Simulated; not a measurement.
# Cd6Tb2, PBE: a self-consistent calculation at fixed positions

Program: an electronic-structure code (development build), plane waves with its own PAW datasets. The cell is strained, with displaced atoms. It was generated, and needn't be a real material.

## Input

Lengths are in Å, energies in eV and positions fractional. Keys for the starting density, mixing and convergence are left out.

```yaml
crystal:
  lattice:
    - [3.898216, 5.826327, 0.150401]
    - [3.410958, -5.517049, -0.185362]
    - [0.024357, -0.148476, -4.897328]
  atoms:
    - { symbol: Cd, position: [0.303345, 0.130655, 0.713827] }
    - { symbol: Cd, position: [0.70302, 0.893507, 0.294638] }
    - { symbol: Cd, position: [0.096875, 0.315708, 0.211747] }
    - { symbol: Cd, position: [0.910198, 0.723098, 0.759836] }
    - { symbol: Cd, position: [0.843764, 0.198727, 0.750432] }
    - { symbol: Cd, position: [0.126295, 0.798046, 0.248142] }
    - { symbol: Tb, position: [0.357231, 0.625399, 0.74445] }
    - { symbol: Tb, position: [0.6226, 0.408314, 0.26255] }
kpoints:
  mp_grid: { grid: [3, 3, 4], shift: [0.0, 0.5, 0.5] }
magnetization:
  spin_polarized: false
scf:
  occupations: { method: fermi_dirac }
  lower_state_search: "off"
hamiltonian:
  pseudopotentials: { kind: paw }
  xc: pbe
basis:
  ecutwfc: 420
```

## Result

- Free energy: -69405.7931 eV per cell, -8675.7241 eV per atom (its zero depends on the PAW datasets)
- Energy extrapolated to zero smearing: -69404.9003 eV per cell
- Valence electrons: 158
- k-points at the start of the run: 18
- Spin: not polarised

Electrons near each atom are the smooth valence density's integral over a sphere (radii in Å: Cd 1.40, Tb 1.40). The spheres may overlap, only waves up to 11 Å⁻¹ are summed, and the values aren't ionic charges.

| Atom | Electrons |
|---|---|
| Cd 1 | 18.77 |
| Cd 2 | 18.79 |
| Cd 3 | 18.79 |
| Cd 4 | 18.81 |
| Cd 5 | 18.74 |
| Cd 6 | 18.77 |
| Tb 7 | 16.83 |
| Tb 8 | 16.83 |

Long-wave Fourier components of the smooth valence density, as its integral over the cell times exp(-iG·r), in electrons:

| h k l | d, Å | Re | Im |
|---|---|---|---|
| 1 0 0 | 6.378 | 19.4 | 0.28 |
| 0 1 0 | 5.899 | 1.75 | 2.05 |
| 1 -1 0 | 5.649 | 7.53 | 0.54 |
| 0 0 1 | 4.891 | -4.94 | 0.72 |
| 1 0 -1 | 3.923 | -0.38 | -2.00 |
| 0 1 1 | 3.846 | -2.34 | 1.98 |
| 1 0 1 | 3.840 | 15.3 | -3.79 |
| 1 -1 -1 | 3.813 | -5.99 | 4.40 |
| 0 1 -1 | 3.688 | -9.67 | -6.16 |
| 1 1 0 | 3.644 | 4.88 | 7.68 |
| 1 -1 1 | 3.591 | 1.30 | 0.18 |
| 2 -1 0 | 3.469 | -17.8 | -0.31 |
| 1 -2 0 | 3.235 | -15.1 | -0.89 |
| 2 0 0 | 3.189 | -19.7 | -0.93 |

This state isn't known to be the ground state.
